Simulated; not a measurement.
# Zn2Se2Ca3S3, a composed functional: a self-consistent calculation at fixed positions

Program: an electronic-structure code (development build), plane waves with its own PAW datasets. The cell is a stack of two films. It was generated, and needn't be a real material.

## Input

Lengths are in Å, energies in eV and positions fractional. Keys for the starting density, mixing and convergence are left out.

```yaml
crystal:
  lattice:
    - [4.02491, -0.099503, -0.025368]
    - [1.926283, 3.564146, -0.039798]
    - [-0.109557, -0.135217, 16.965886]
  atoms:
    - { symbol: Zn, position: [0.193304, 0.940214, 0.063948] }
    - { symbol: Zn, position: [0.510096, 0.331938, 0.24008] }
    - { symbol: Se, position: [0.495678, 0.303138, 0.123395] }
    - { symbol: Se, position: [0.844172, 0.614237, 0.296264] }
    - { symbol: Ca, position: [0.836598, 0.340877, 0.543026] }
    - { symbol: Ca, position: [0.49317, 0.981958, 0.711551] }
    - { symbol: Ca, position: [0.147742, 0.586075, 0.919356] }
    - { symbol: S, position: [0.435817, 0.052003, 0.419757] }
    - { symbol: S, position: [0.101178, 0.63553, 0.612155] }
    - { symbol: S, position: [0.740182, 0.342855, 0.823897] }
kpoints:
  mp_grid: { grid: [5, 5, 1], shift: [0.5, 0.0, 0.0] }
magnetization:
  spin_polarized: false
scf:
  occupations: { method: fermi_dirac, width: 0.0318 }
  lower_state_search: "off"
hamiltonian:
  pseudopotentials: { kind: paw }
  xc: { exchange: { slater: 0.84, pbe: 0.16 }, correlation: pbesol }
basis:
  ecutwfc: 420
```

## Result

- Free energy: -25106.9098 eV per cell, -2510.6910 eV per atom (its zero depends on the PAW datasets)
- Energy extrapolated to zero smearing: -25106.9021 eV per cell
- Valence electrons: 104
- k-points at the start of the run: 13
- Spin: not polarised

Electrons near each atom are the smooth valence density's integral over a sphere (radii in Å: Zn 1.40, Se 1.40, Ca 1.40, S 1.32). The spheres may overlap, only waves up to 11 Å⁻¹ are summed, and the values aren't ionic charges.

| Atom | Electrons |
|---|---|
| Zn 1 | 11.19 |
| Zn 2 | 11.86 |
| Se 3 | 15.38 |
| Se 4 | 14.86 |
| Ca 5 | 8.69 |
| Ca 6 | 8.42 |
| Ca 7 | 8.43 |
| S 8 | 4.96 |
| S 9 | 5.46 |
| S 10 | 5.27 |

Long-wave Fourier components of the smooth valence density, as its integral over the cell times exp(-iG·r), in electrons:

| h k l | d, Å | Re | Im |
|---|---|---|---|
| 0 0 1 | 16.963 | 8.17 | -19.7 |
| 0 0 2 | 8.482 | -10.6 | -13.9 |
| 0 0 3 | 5.654 | 0.55 | 5.52 |
| 0 0 4 | 4.241 | -1.06 | -15.4 |
| 0 1 0 | 3.610 | -12.5 | -10.9 |
| 1 0 0 | 3.588 | -11.0 | 1.74 |
| 0 1 -1 | 3.543 | 10.0 | -12.6 |
| 0 1 1 | 3.520 | -4.94 | 8.16 |
| 1 0 -1 | 3.513 | -11.3 | -25.7 |
| 1 0 1 | 3.508 | -0.54 | -6.90 |
| 1 1 0 | 3.443 | -1.33 | 10.0 |
| 0 0 5 | 3.393 | -25.4 | -3.80 |
| 1 1 -1 | 3.386 | 5.53 | 11.7 |
| 1 1 1 | 3.361 | 22.3 | 10.3 |

This state isn't known to be the ground state.
